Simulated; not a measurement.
# Sr2RuO4, r2SCAN: a self-consistent calculation at fixed positions

Program: an electronic-structure code (development build), plane waves with its own PAW datasets. The cell is disordered. It was generated, and needn't be a real material.

## Input

Lengths are in Å, energies in eV and positions fractional. Keys for the starting density, mixing and convergence are left out.

```yaml
crystal:
  lattice:
    - [4.153843, 0.653536, 0.137185]
    - [0.755916, 4.94492, 0.410166]
    - [0.095916, 1.004704, 5.484348]
  atoms:
    - { symbol: Sr, position: [0.830636, 0.143379, 0.200861] }
    - { symbol: Sr, position: [0.071004, 0.84915, 0.759084] }
    - { symbol: Ru, position: [0.43714, 0.328448, 0.610842] }
    - { symbol: O, position: [0.263908, 0.369323, 0.042049] }
    - { symbol: O, position: [0.937139, 0.45818, 0.446492] }
    - { symbol: O, position: [0.452945, 0.012498, 0.964003] }
    - { symbol: O, position: [0.647694, 0.72905, 0.544667] }
kpoints:
  mp_grid: { grid: [5, 4, 4], shift: [0.0, 0.0, 0.5] }
magnetization:
  spin_polarized: false
scf:
  occupations: { method: fermi_dirac }
  lower_state_search: "off"
hamiltonian:
  pseudopotentials: { kind: paw }
  xc: r2scan
basis:
  ecutwfc: 500
```

## Result

- Free energy: -15269.6674 eV per cell, -2181.3811 eV per atom (its zero depends on the PAW datasets)
- Energy extrapolated to zero smearing: -15269.5443 eV per cell
- Valence electrons: 60
- k-points at the start of the run: 40
- Spin: not polarised

Electrons near each atom are the smooth valence density's integral over a sphere (radii in Å: Sr 1.40, Ru 1.40, O 0.95). The spheres may overlap, only waves up to 11 Å⁻¹ are summed, and the values aren't ionic charges.

| Atom | Electrons |
|---|---|
| Sr 1 | 8.18 |
| Sr 2 | 8.20 |
| Ru 3 | 14.92 |
| O 4 | 5.54 |
| O 5 | 5.49 |
| O 6 | 5.55 |
| O 7 | 5.52 |

Long-wave Fourier components of the smooth valence density, as the integral over the cell of the density times exp(-iG·r), in electrons:

| h k l | d, Å | Re | Im |
|---|---|---|---|
| 0 0 1 | 5.384 | -7.32 | 8.47 |
| 0 1 0 | 4.630 | -1.89 | -11.5 |
| 0 1 1 | 4.045 | 6.64 | -0.87 |
| 1 0 0 | 4.008 | -6.29 | -2.45 |
| 1 1 0 | 3.602 | -4.05 | 11.0 |
| 1 1 1 | 3.301 | -7.03 | 1.04 |
| 1 0 -1 | 3.219 | -5.31 | 0.07 |
| 1 0 1 | 3.211 | 9.78 | -13.7 |
| 0 1 -1 | 3.144 | 15.3 | -0.89 |
| 1 1 -1 | 2.759 | 6.24 | 0.24 |
| 0 0 2 | 2.692 | 7.95 | -10.5 |
| 1 -1 0 | 2.665 | 4.69 | -2.86 |
| 0 1 2 | 2.630 | -15.2 | 1.46 |
| 1 -1 -1 | 2.540 | -15.8 | -2.34 |

This state isn't known to be the ground state.
